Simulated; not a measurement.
# ZnAl2Se4, PBEsol: a self-consistent calculation at fixed positions

Program: an electronic-structure code (development build), plane waves with its own PAW datasets. The cell is strained, with displaced atoms. It was generated, and needn't be a real material.

## Input

Lengths are in Å, energies in eV and positions fractional. Keys for the starting density, mixing and convergence are left out.

```yaml
crystal:
  lattice:
    - [0.001014, 5.492812, 0.005335]
    - [5.499188, 0.001014, -0.004034]
    - [2.754097, 2.74163, -5.446497]
  atoms:
    - { symbol: Zn, position: [0.993863, 0.015588, 0.997785] }
    - { symbol: Al, position: [0.743558, 0.21414, 0.515511] }
    - { symbol: Se, position: [0.359075, 0.383616, 0.745518] }
    - { symbol: Se, position: [0.636281, 0.112101, 0.24637] }
    - { symbol: Se, position: [0.903542, 0.880694, 0.716675] }
    - { symbol: Se, position: [0.138442, 0.654616, 0.237731] }
    - { symbol: Al, position: [0.499133, 0.487854, 0.019444] }
kpoints:
  mp_grid: { grid: [4, 4, 4], shift: [0.0, 0.0, 0.5] }
magnetization:
  spin_polarized: false
scf:
  occupations: { method: fermi_dirac }
  lower_state_search: "off"
hamiltonian:
  pseudopotentials: { kind: paw }
  xc: pbesol
basis:
  ecutwfc: 420
```

## Result

- Free energy: -26031.6038 eV per cell, -3718.8005 eV per atom (its zero depends on the PAW datasets)
- Energy extrapolated to zero smearing: -26031.6038 eV per cell
- Valence electrons: 82
- k-points at the start of the run: 32
- Spin: not polarised

Electrons near each atom are the smooth valence density's integral over a sphere (radii in Å: Zn 1.40, Al 1.40, Se 1.40). The spheres may overlap, only waves up to 11 Å⁻¹ are summed, and the values aren't ionic charges.

| Atom | Electrons |
|---|---|
| Zn 1 | 11.67 |
| Al 2 | 2.29 |
| Se 3 | 15.13 |
| Se 4 | 15.31 |
| Se 5 | 15.20 |
| Se 6 | 15.13 |
| Al 7 | 2.18 |

Long-wave Fourier components of the smooth valence density, as its integral over the cell times exp(-iG·r), in electrons:

| h k l | d, Å | Re | Im |
|---|---|---|---|
| 0 0 1 | 5.447 | 8.57 | -0.14 |
| 0 1 1 | 4.912 | 8.79 | -3.43 |
| 1 0 0 | 4.909 | 11.1 | -1.10 |
| 0 1 0 | 4.906 | 11.5 | 0.09 |
| 1 0 1 | 4.901 | 9.86 | -0.19 |
| 1 1 1 | 3.887 | 9.13 | -3.49 |
| 1 -1 0 | 3.885 | 9.18 | 2.20 |
| 1 -1 -1 | 3.167 | 5.54 | -43.3 |
| 1 1 0 | 3.164 | 14.6 | 44.2 |
| 1 1 2 | 3.163 | 12.5 | -45.1 |
| 1 -1 1 | 3.160 | 6.25 | 45.7 |
| 0 1 2 | 3.032 | 10.3 | -4.45 |
| 1 0 -1 | 3.032 | 4.50 | -3.78 |
| 0 1 -1 | 3.028 | 4.14 | 0.93 |

This state isn't known to be the ground state.
